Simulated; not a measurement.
# GaNb4S8, r2SCAN: a self-consistent calculation at fixed positions

Program: an electronic-structure code (development build), plane waves with its own PAW datasets. The cell is strained, with displaced atoms. It was generated, and needn't be a real material.

## Input

Lengths are in Å, energies in eV and positions fractional. Keys for the starting density, mixing and convergence are left out.

```yaml
crystal:
  lattice:
    - [-0.001161, 5.055774, 5.13797]
    - [5.103098, 0.049112, 5.087697]
    - [5.159158, 5.061561, -0.006948]
  atoms:
    - { symbol: Ga, position: [0.995753, 0.991862, 0.005235] }
    - { symbol: Nb, position: [0.603119, 0.602014, 0.612539] }
    - { symbol: Nb, position: [0.184006, 0.603339, 0.614805] }
    - { symbol: Nb, position: [0.606286, 0.60806, 0.179829] }
    - { symbol: Nb, position: [0.596404, 0.177616, 0.610437] }
    - { symbol: S, position: [0.374248, 0.358358, 0.364862] }
    - { symbol: S, position: [0.899219, 0.374814, 0.353587] }
    - { symbol: S, position: [0.372766, 0.374644, 0.893249] }
    - { symbol: S, position: [0.361493, 0.893553, 0.379391] }
    - { symbol: S, position: [0.8746, 0.867537, 0.876036] }
    - { symbol: S, position: [0.386243, 0.86704, 0.875717] }
    - { symbol: S, position: [0.869497, 0.861597, 0.394661] }
    - { symbol: S, position: [0.879811, 0.41459, 0.857502] }
kpoints:
  mp_grid: { grid: [3, 3, 3], shift: [0.5, 0.5, 0.5] }
magnetization:
  spin_polarized: false
scf:
  occupations: { method: fermi_dirac }
  lower_state_search: "off"
hamiltonian:
  pseudopotentials: { kind: paw }
  xc: r2scan
basis:
  ecutwfc: 500
```

## Result

- Free energy: -29306.2436 eV per cell, -2254.3264 eV per atom (its zero depends on the PAW datasets)
- Energy extrapolated to zero smearing: -29306.1421 eV per cell
- Valence electrons: 113
- k-points at the start of the run: 14
- Spin: not polarised

Electrons near each atom are the smooth valence density's integral over a sphere (radii in Å: Ga 1.40, Nb 1.40, S 1.32). The spheres may overlap, only waves up to 11 Å⁻¹ are summed, and the values aren't ionic charges.

| Atom | Electrons |
|---|---|
| Ga 1 | 12.19 |
| Nb 2 | 11.33 |
| Nb 3 | 11.36 |
| Nb 4 | 11.28 |
| Nb 5 | 11.26 |
| S 6 | 5.43 |
| S 7 | 5.41 |
| S 8 | 5.54 |
| S 9 | 5.48 |
| S 10 | 5.45 |
| S 11 | 5.43 |
| S 12 | 5.41 |
| S 13 | 5.42 |

Long-wave Fourier components of the smooth valence density, as the integral over the cell of the density times exp(-iG·r), in electrons:

| h k l | d, Å | Re | Im |
|---|---|---|---|
| 0 0 1 | 5.907 | -8.14 | 10.5 |
| 1 0 0 | 5.899 | -9.32 | 8.90 |
| 1 1 1 | 5.898 | -8.98 | -9.04 |
| 0 1 0 | 5.822 | -9.81 | 11.1 |
| 0 1 1 | 5.131 | 16.5 | 0.04 |
| 1 1 0 | 5.116 | 16.6 | 1.32 |
| 1 0 1 | 5.034 | 19.1 | -0.19 |
| 1 0 -1 | 3.643 | 11.5 | 1.56 |
| 1 1 2 | 3.613 | 11.5 | -0.26 |
| 2 1 1 | 3.604 | 11.8 | 1.33 |
| 1 2 1 | 3.603 | 11.8 | 0.47 |
| 1 -1 0 | 3.574 | 12.0 | -1.35 |
| 0 1 -1 | 3.573 | 11.4 | 2.20 |
| 0 1 2 | 3.104 | 17.9 | 10.5 |

This state isn't known to be the ground state.
